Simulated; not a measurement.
# B4Er2C4, PBE: a self-consistent calculation at fixed positions

Program: an electronic-structure code (development build), plane waves with its own PAW datasets. The cell is strained, with displaced atoms. It was generated, and needn't be a real material.

## Input

Lengths are in Å, energies in eV and positions fractional. Keys for the starting density, mixing and convergence are left out.

```yaml
crystal:
  lattice:
    - [5.131876, -0.031666, 0.026917]
    - [-0.031666, 5.185807, -0.096318]
    - [0.017698, -0.063331, 3.487255]
  atoms:
    - { symbol: B, position: [0.365335, 0.856688, 0.505867], spin: 0.0 }
    - { symbol: B, position: [0.133967, 0.367936, 0.507922], spin: 0.0 }
    - { symbol: B, position: [0.63991, 0.136964, 0.504972], spin: 0.0 }
    - { symbol: B, position: [0.862896, 0.645371, 0.501708], spin: 0.0 }
    - { symbol: Er, position: [0.005998, 0.002606, 0.975087], spin: 3.0 }
    - { symbol: Er, position: [0.482604, 0.501961, 0.991241], spin: 3.0 }
    - { symbol: C, position: [0.172507, 0.652479, 0.495688], spin: 0.0 }
    - { symbol: C, position: [0.332064, 0.166816, 0.483819], spin: 0.0 }
    - { symbol: C, position: [0.832126, 0.33891, 0.495148], spin: 0.0 }
    - { symbol: C, position: [0.664396, 0.821843, 0.504995], spin: 0.0 }
kpoints:
  mp_grid: { grid: [4, 4, 5], shift: [0.0, 0.5, 0.0] }
magnetization:
  spin_polarized: true
scf:
  occupations: { method: fermi_dirac, width: 0.0845 }
hamiltonian:
  pseudopotentials: { kind: paw }
  xc: pbe
basis:
  ecutwfc: 420
```

## Result

- Free energy: -25804.8399 eV per cell, -2580.4840 eV per atom (its zero depends on the PAW datasets)
- Energy extrapolated to zero smearing: -25804.7524 eV per cell
- Valence electrons: 72
- k-points at the start of the run: 40
- Spin: collinear
- Total spin moment of the cell: about 5.2 μB

Electrons near each atom are the smooth valence density's integral over a sphere (radii in Å: B 1.15, Er 1.40, C 1.06). The spheres may overlap, only waves up to 11 Å⁻¹ are summed, and the values aren't ionic charges. The spin moments are the program's own, from other spheres that don't overlap.

| Atom | Electrons | Spin moment, μB |
|---|---|---|
| B 1 | 4.12 | 0.00 |
| B 2 | 4.30 | 0.00 |
| B 3 | 4.02 | 0.00 |
| B 4 | 4.21 | 0.00 |
| Er 5 | 20.17 | 2.57 |
| Er 6 | 20.20 | 2.58 |
| C 7 | 4.60 | 0.01 |
| C 8 | 4.44 | 0.01 |
| C 9 | 4.50 | 0.01 |
| C 10 | 4.55 | 0.01 |

Long-wave Fourier components of the smooth valence density, as its integral over the cell times exp(-iG·r), in electrons:

| h k l | d, Å | Re | Im |
|---|---|---|---|
| 0 1 0 | 5.183 | -0.63 | 0.10 |
| 1 0 0 | 5.131 | -0.01 | -2.75 |
| 1 -1 0 | 3.669 | 26.8 | 1.98 |
| 1 1 0 | 3.625 | 26.3 | 0.56 |
| 0 0 1 | 3.485 | 13.5 | 3.24 |
| 0 1 -1 | 2.943 | 0.55 | -1.65 |
| 1 0 1 | 2.897 | -0.09 | -0.62 |
| 1 0 -1 | 2.870 | 0.02 | -3.50 |
| 0 1 1 | 2.844 | 0.07 | 1.21 |
| 0 2 0 | 2.591 | 21.1 | -0.98 |
| 1 -1 1 | 2.570 | 29.1 | 3.77 |
| 2 0 0 | 2.566 | 20.4 | 1.85 |
| 1 1 -1 | 2.536 | 29.2 | -2.09 |
| 1 1 1 | 2.489 | 28.8 | 3.33 |

This state isn't known to be the ground state. An open f shell has many self-consistent states, and a run often ends in a higher one.
